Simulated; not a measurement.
# Sc4Ni8, a composed functional: a self-consistent calculation at fixed positions

Program: an electronic-structure code (development build), plane waves with its own PAW datasets. The cell is a slab in vacuum. It was generated, and needn't be a real material.

## Input

Lengths are in Å, energies in eV and positions fractional. Keys for the starting density, mixing and convergence are left out.

```yaml
crystal:
  lattice:
    - [4.936855, 0.0, 0.0]
    - [2.487151, -4.264566, 0.0]
    - [0.0, 0.0, 23.33675052]
  atoms:
    - { symbol: Sc, position: [0.115231, 0.135151, 0.42017953] }
    - { symbol: Sc, position: [0.478813, 0.534086, 0.59775167] }
    - { symbol: Sc, position: [0.45629, 0.551015, 0.47375124] }
    - { symbol: Sc, position: [0.831772, 0.85687, 0.63576763] }
    - { symbol: Ni, position: [0.646834, 0.748424, 0.37102544], spin: 2.0 }
    - { symbol: Ni, position: [0.05015, 0.972113, 0.53990138], spin: 2.0 }
    - { symbol: Ni, position: [0.185668, 0.655676, 0.36423237], spin: 2.0 }
    - { symbol: Ni, position: [0.522237, 0.042899, 0.52139164], spin: 2.0 }
    - { symbol: Ni, position: [0.649205, 0.186003, 0.3705747], spin: 2.0 }
    - { symbol: Ni, position: [0.077954, 0.455396, 0.53595524], spin: 2.0 }
    - { symbol: Ni, position: [0.882591, 0.771172, 0.43649256], spin: 2.0 }
    - { symbol: Ni, position: [0.249833, 0.187809, 0.63441281], spin: 2.0 }
kpoints:
  mp_grid: { grid: [4, 4, 1], shift: [0.5, 0.5, 0.0] }
magnetization:
  spin_polarized: true
scf:
  occupations: { method: fermi_dirac, width: 0.0375 }
hamiltonian:
  pseudopotentials: { kind: paw }
  xc:
    exchange: { pbe: { weight: 1.0, kappa: 0.646, mu: 0.1663 } }
    correlation: lyp
efield:
  axis: 3
  dipole_correction: true
  amplitude: -0.299
basis:
  ecutwfc: 420
```

## Result

- Free energy: -55016.1995 eV per cell, -4584.6833 eV per atom (its zero depends on the PAW datasets)
- Energy extrapolated to zero smearing: -55016.1663 eV per cell
- Valence electrons: 188
- k-points at the start of the run: 8
- Spin: collinear, with every site's spin moment under 0.01 μB

Electrons near each atom are the smooth valence density's integral over a sphere (radii in Å: Sc 1.40, Ni 1.38). The spheres may overlap, only waves up to 11 Å⁻¹ are summed, and the values aren't ionic charges.

| Atom | Electrons |
|---|---|
| Sc 1 | 9.76 |
| Sc 2 | 9.71 |
| Sc 3 | 9.79 |
| Sc 4 | 9.58 |
| Ni 5 | 18.16 |
| Ni 6 | 17.79 |
| Ni 7 | 17.82 |
| Ni 8 | 17.83 |
| Ni 9 | 17.82 |
| Ni 10 | 17.91 |
| Ni 11 | 18.43 |
| Ni 12 | 17.47 |

Long-wave Fourier components of the smooth valence density, as the integral over the cell of the density times exp(-iG·r), in electrons:

| h k l | d, Å | Re | Im |
|---|---|---|---|
| 0 0 1 | 23.337 | -154 | -14.7 |
| 0 0 2 | 11.668 | 72.0 | 18.9 |
| 0 0 3 | 7.779 | 7.98 | -8.26 |
| 0 0 4 | 5.834 | -44.5 | -12.3 |
| 0 0 5 | 4.667 | 29.3 | 32.2 |
| 1 1 0 | 4.281 | -20.2 | 29.4 |
| 1 0 0 | 4.265 | 6.32 | -6.28 |
| 0 1 0 | 4.265 | 15.4 | 13.8 |
| 1 1 1 | 4.211 | 28.5 | -34.2 |
| 1 1 -1 | 4.211 | 4.77 | -12.2 |
| 1 0 1 | 4.195 | 10.1 | 11.5 |
| 1 0 -1 | 4.195 | -26.0 | 0.10 |
| 0 1 1 | 4.195 | 6.68 | -4.85 |
| 0 1 -1 | 4.195 | -33.2 | -17.2 |

This state isn't known to be the ground state.
